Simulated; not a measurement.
# Pt11Au2, r2SCAN: a self-consistent calculation at fixed positions

Program: an electronic-structure code (development build), plane waves with its own PAW datasets. The system is an isolated atom, molecule or cluster in a periodic box.

## Input

Lengths are in Å, energies in eV and positions fractional. Keys for the starting density, mixing and convergence are left out.

```yaml
crystal:
  lattice:
    - [11.375239, 0.0, 0.0]
    - [0.0, 11.375239, 0.0]
    - [0.0, 0.0, 11.375239]
  atoms:
    - { symbol: Pt, position: [0.5, 0.32312786, 0.32312786] }
    - { symbol: Pt, position: [0.67687214, 0.5, 0.32312786] }
    - { symbol: Pt, position: [0.67687214, 0.32312786, 0.5] }
    - { symbol: Pt, position: [0.5, 0.67687214, 0.67687214] }
    - { symbol: Pt, position: [0.32312786, 0.67687214, 0.5] }
    - { symbol: Pt, position: [0.5, 0.5, 0.5] }
    - { symbol: Pt, position: [0.32312786, 0.32312786, 0.5] }
    - { symbol: Pt, position: [0.32312786, 0.5, 0.67687214] }
    - { symbol: Pt, position: [0.32312786, 0.5, 0.32312786] }
    - { symbol: Pt, position: [0.67687214, 0.67687214, 0.5] }
    - { symbol: Au, position: [0.5, 0.67687214, 0.32312786] }
    - { symbol: Pt, position: [0.67687214, 0.5, 0.67687214] }
    - { symbol: Au, position: [0.5, 0.32312786, 0.67687214] }
kpoints:
  mp_grid: { grid: [1, 1, 1], shift: [0.0, 0.0, 0.0] }
magnetization:
  spin_polarized: false
scf:
  occupations: { method: fermi_dirac }
  lower_state_search: "off"
hamiltonian:
  pseudopotentials: { kind: paw }
  xc: r2scan
basis:
  ecutwfc: 500
```

## Result

- Free energy: -164203.6397 eV per cell, -12631.0492 eV per atom (its zero depends on the PAW datasets)
- Energy extrapolated to zero smearing: -164203.0967 eV per cell
- Valence electrons: 236
- k-points at the start of the run: 1
- Spin: not polarised

Electrons near each atom are the smooth valence density's integral over a sphere (radii in Å: Pt 1.40, Au 1.40). The spheres may overlap, only waves up to 11 Å⁻¹ are summed, and the values aren't ionic charges.

| Atom | Electrons |
|---|---|
| Pt 1 | 16.66 |
| Pt 2 | 16.67 |
| Pt 3 | 16.67 |
| Pt 4 | 16.66 |
| Pt 5 | 16.67 |
| Pt 6 | 16.80 |
| Pt 7 | 16.67 |
| Pt 8 | 16.67 |
| Pt 9 | 16.67 |
| Pt 10 | 16.67 |
| Au 11 | 17.70 |
| Pt 12 | 16.67 |
| Au 13 | 17.70 |

Long-wave Fourier components of the smooth valence density, as its integral over the cell times exp(-iG·r), in electrons:

| h k l | d, Å | Re | Im |
|---|---|---|---|
| 0 0 1 | 11.375 | -149 | 0.00 |
| 0 1 0 | 11.375 | -149 | 0.00 |
| 1 0 0 | 11.375 | -150 | 0.00 |
| 0 1 1 | 8.043 | 91.0 | 0.00 |
| 0 1 -1 | 8.043 | 87.9 | 0.00 |
| 1 0 1 | 8.043 | 89.9 | 0.00 |
| 1 0 -1 | 8.043 | 89.9 | 0.00 |
| 1 1 0 | 8.043 | 89.9 | 0.00 |
| 1 -1 0 | 8.043 | 89.9 | 0.00 |
| 1 1 1 | 6.567 | -55.8 | 0.00 |
| 1 1 -1 | 6.567 | -52.7 | 0.00 |
| 1 -1 1 | 6.567 | -52.7 | 0.00 |
| 1 -1 -1 | 6.567 | -55.8 | 0.00 |
| 0 0 2 | 5.688 | 1.39 | 0.00 |

This state isn't known to be the ground state.
